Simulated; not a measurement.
# SnSrLi2SeS3, PBE: a self-consistent calculation at fixed positions

Program: an electronic-structure code (development build), plane waves with its own PAW datasets. The cell is a crystal's, with a point defect. It was generated, and needn't be a real material.

## Input

Lengths are in Å, energies in eV and positions fractional. Keys for the starting density, mixing and convergence are left out.

```yaml
crystal:
  lattice:
    - [-3.418077, 3.564951, 4.083202]
    - [3.436793, -3.48736, 4.033688]
    - [3.449261, 3.518545, -4.017948]
  atoms:
    - { symbol: Sn, position: [0.000943, 0.98794, 0.98278] }
    - { symbol: Sr, position: [0.500916, 0.507402, 0.001166] }
    - { symbol: Li, position: [0.258799, 0.75425, 0.504598] }
    - { symbol: Li, position: [0.744367, 0.241339, 0.49845] }
    - { symbol: Se, position: [0.043992, 0.046607, 0.422611] }
    - { symbol: S, position: [0.98269, 0.398214, 0.014452] }
    - { symbol: S, position: [0.624944, 0.62721, 0.591674] }
    - { symbol: S, position: [0.372818, 0.952141, 0.979779] }
kpoints:
  mp_grid: { grid: [4, 4, 4], shift: [0.5, 0.5, 0.0] }
magnetization:
  spin_polarized: false
scf:
  occupations: { method: fermi_dirac }
  lower_state_search: "off"
hamiltonian:
  pseudopotentials: { kind: paw }
  xc: pbe
basis:
  ecutwfc: 420
```

## Result

- Free energy: -18162.5802 eV per cell, -2270.3225 eV per atom (its zero depends on the PAW datasets)
- Energy extrapolated to zero smearing: -18162.5802 eV per cell
- Valence electrons: 64
- k-points at the start of the run: 32
- Spin: not polarised

Electrons near each atom are the smooth valence density's integral over a sphere (radii in Å: Sn 1.40, Sr 1.40, Li 1.40, Se 1.40, S 1.32). The spheres may overlap, only waves up to 11 Å⁻¹ are summed, and the values aren't ionic charges.

| Atom | Electrons |
|---|---|
| Sn 1 | 12.28 |
| Sr 2 | 7.93 |
| Li 3 | 2.70 |
| Li 4 | 2.59 |
| Se 5 | 15.07 |
| S 6 | 5.26 |
| S 7 | 5.32 |
| S 8 | 5.32 |

Long-wave Fourier components of the smooth valence density, as its integral over the cell times exp(-iG·r), in electrons:

| h k l | d, Å | Re | Im |
|---|---|---|---|
| 1 0 0 | 5.386 | 15.4 | -3.42 |
| 0 1 -1 | 5.287 | -0.35 | 6.38 |
| 0 1 0 | 5.262 | 14.9 | -0.89 |
| 1 0 -1 | 5.239 | -0.59 | 5.44 |
| 0 0 1 | 4.959 | 6.36 | -2.62 |
| 1 -1 0 | 4.915 | 23.6 | -0.05 |
| 1 1 -1 | 4.058 | -1.48 | 7.62 |
| 1 -1 1 | 3.541 | -0.45 | -3.72 |
| 1 -1 -1 | 3.443 | -1.34 | 2.29 |
| 1 1 0 | 3.166 | 23.1 | -13.3 |
| 2 0 -1 | 3.144 | 12.7 | 14.9 |
| 1 1 -2 | 3.116 | 16.2 | -18.1 |
| 0 2 -1 | 3.114 | 13.2 | 16.4 |
| 1 0 1 | 2.964 | -5.42 | -6.09 |

This state isn't known to be the ground state.
